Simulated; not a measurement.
# La4Al2, PBE: a self-consistent calculation at fixed positions

Program: an electronic-structure code (development build), plane waves with its own PAW datasets. The cell is a known structure type with other elements put in, then strained and with its atoms displaced. It was generated, and needn't be a real material.

## Input

Lengths are in Å, energies in eV and positions fractional. Keys for the starting density, mixing and convergence are left out.

```yaml
crystal:
  lattice:
    - [2.497184, 4.558477, 0.019219]
    - [-2.573408, 4.602485, -0.028661]
    - [0.059834, -0.006813, 6.400029]
  atoms:
    - { symbol: La, position: [0.319141, 0.309818, 0.78195] }
    - { symbol: La, position: [0.648672, 0.694868, 0.214347] }
    - { symbol: Al, position: [0.316698, 0.336079, 0.236013] }
    - { symbol: Al, position: [0.668867, 0.690315, 0.78651] }
    - { symbol: La, position: [0.986736, 0.017152, 0.989949] }
    - { symbol: La, position: [0.046897, 0.940517, 0.494203] }
kpoints:
  mp_grid: { grid: [4, 4, 3], shift: [0.5, 0.5, 0.0] }
magnetization:
  spin_polarized: false
scf:
  occupations: { method: fermi_dirac }
  lower_state_search: "off"
hamiltonian:
  pseudopotentials: { kind: paw }
  xc: pbe
basis:
  ecutwfc: 420
```

## Result

- Free energy: -26074.6371 eV per cell, -4345.7729 eV per atom (its zero depends on the PAW datasets)
- Energy extrapolated to zero smearing: -26074.5223 eV per cell
- Valence electrons: 50
- k-points at the start of the run: 24
- Spin: not polarised

Electrons near each atom are the smooth valence density's integral over a sphere (radii in Å: La 1.40, Al 1.40). The spheres may overlap, only waves up to 11 Å⁻¹ are summed, and the values aren't ionic charges.

| Atom | Electrons |
|---|---|
| La 1 | 8.52 |
| La 2 | 8.53 |
| Al 3 | 2.22 |
| Al 4 | 2.30 |
| La 5 | 8.52 |
| La 6 | 8.41 |

Long-wave Fourier components of the smooth valence density, as its integral over the cell times exp(-iG·r), in electrons:

| h k l | d, Å | Re | Im |
|---|---|---|---|
| 0 0 1 | 6.399 | 4.39 | 0.23 |
| 1 1 0 | 4.580 | 3.13 | -0.32 |
| 0 1 0 | 4.468 | 6.84 | 1.94 |
| 1 0 0 | 4.404 | 4.84 | -2.14 |
| 1 1 -1 | 3.728 | 5.02 | -0.26 |
| 1 1 1 | 3.721 | -8.33 | -1.57 |
| 0 1 -1 | 3.694 | -8.79 | -2.50 |
| 1 0 1 | 3.654 | 5.97 | 3.12 |
| 0 1 1 | 3.634 | 7.53 | -2.07 |
| 1 0 -1 | 3.602 | -8.05 | 1.12 |
| 0 0 2 | 3.200 | -0.54 | 0.93 |
| 1 2 0 | 2.635 | 12.1 | 1.30 |
| 1 1 -2 | 2.625 | 11.5 | -0.10 |
| 0 1 -2 | 2.623 | 5.78 | 0.20 |

This state isn't known to be the ground state.
